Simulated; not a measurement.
# PbFeO3, HSE06: a self-consistent calculation at fixed positions

Program: an electronic-structure code (development build), plane waves with its own PAW datasets. The cell is a known structure type with other elements put in, at an estimated volume. It was generated, and needn't be a real material.

## Input

Lengths are in Å, energies in eV and positions fractional. Keys for the starting density, mixing and convergence are left out.

```yaml
crystal:
  lattice:
    - [3.93117958, 0.0, 0.0]
    - [0.0, 3.93117958, 0.0]
    - [0.0, 0.0, 3.99666129]
  atoms:
    - { symbol: Pb, position: [0.0, 0.0, 0.0], spin: 0.0 }
    - { symbol: Fe, position: [0.5, 0.5, 0.523], spin: 4.0 }
    - { symbol: O, position: [0.5, 0.5, 0.061], spin: 0.0 }
    - { symbol: O, position: [0.5, 0.0, 0.563], spin: 0.0 }
    - { symbol: O, position: [0.0, 0.5, 0.563], spin: 0.0 }
kpoints:
  mp_grid: { grid: [3, 3, 3], shift: [0, 0, 0] }
magnetization:
  spin_polarized: true
scf:
  occupations: { method: gaussian, width: 0.0296 }
hamiltonian:
  pseudopotentials: { kind: paw }
  xc: hse06
basis:
  ecutwfc: 420
```

## Result

The hybrid ran on the mesh above. Its free energy and density were then corrected to a 5×5×5 mesh, by adding the change that a PBE run showed between the two meshes.

- Free energy: -18088.4883 eV per cell, -3617.6977 eV per atom (its zero depends on the PAW datasets)
- Valence electrons: 48
- k-points at the start of the run: 6
- Spin: collinear
- Total spin moment of the cell: about 3.8 μB

Electrons near each atom are the smooth valence density's integral over a sphere (radii in Å: Pb 1.40, Fe 1.40, O 0.95). The spheres may overlap, only waves up to 11 Å⁻¹ are summed, and the values aren't ionic charges. The spin moments are the program's own, from other spheres that don't overlap.

| Atom | Electrons | Spin moment, μB |
|---|---|---|
| Pb 1 | 11.75 | 0.01 |
| Fe 2 | 16.08 | 3.50 |
| O 3 | 5.65 | 0.07 |
| O 4 | 5.65 | 0.01 |
| O 5 | 5.65 | 0.01 |

Long-wave Fourier components of the smooth valence density, as the integral over the cell of the density times exp(-iG·r), in electrons:

| h k l | d, Å | Re | Im |
|---|---|---|---|
| 0 0 1 | 3.997 | -7.83 | 3.80 |
| 0 1 0 | 3.931 | -8.36 | 0.00 |
| 1 0 0 | 3.931 | -8.36 | 0.00 |
| 0 1 1 | 2.803 | 13.5 | 0.08 |
| 0 1 -1 | 2.803 | 13.5 | -0.08 |
| 1 0 1 | 2.803 | 13.5 | 0.08 |
| 1 0 -1 | 2.803 | 13.5 | -0.08 |
| 1 1 0 | 2.780 | 13.2 | 0.00 |
| 1 -1 0 | 2.780 | 13.2 | 0.00 |
| 1 1 1 | 2.282 | 6.02 | -2.78 |
| 1 1 -1 | 2.282 | 6.02 | 2.78 |
| 1 -1 1 | 2.282 | 6.02 | -2.78 |
| 1 -1 -1 | 2.282 | 6.02 | 2.78 |
| 0 0 2 | 1.998 | 18.6 | -8.73 |

This state isn't known to be the ground state. The atoms' spin moments are those before the correction to the finer mesh. A hybrid can settle in a wrong state on a partly filled d or f shell, so these values are doubtful.
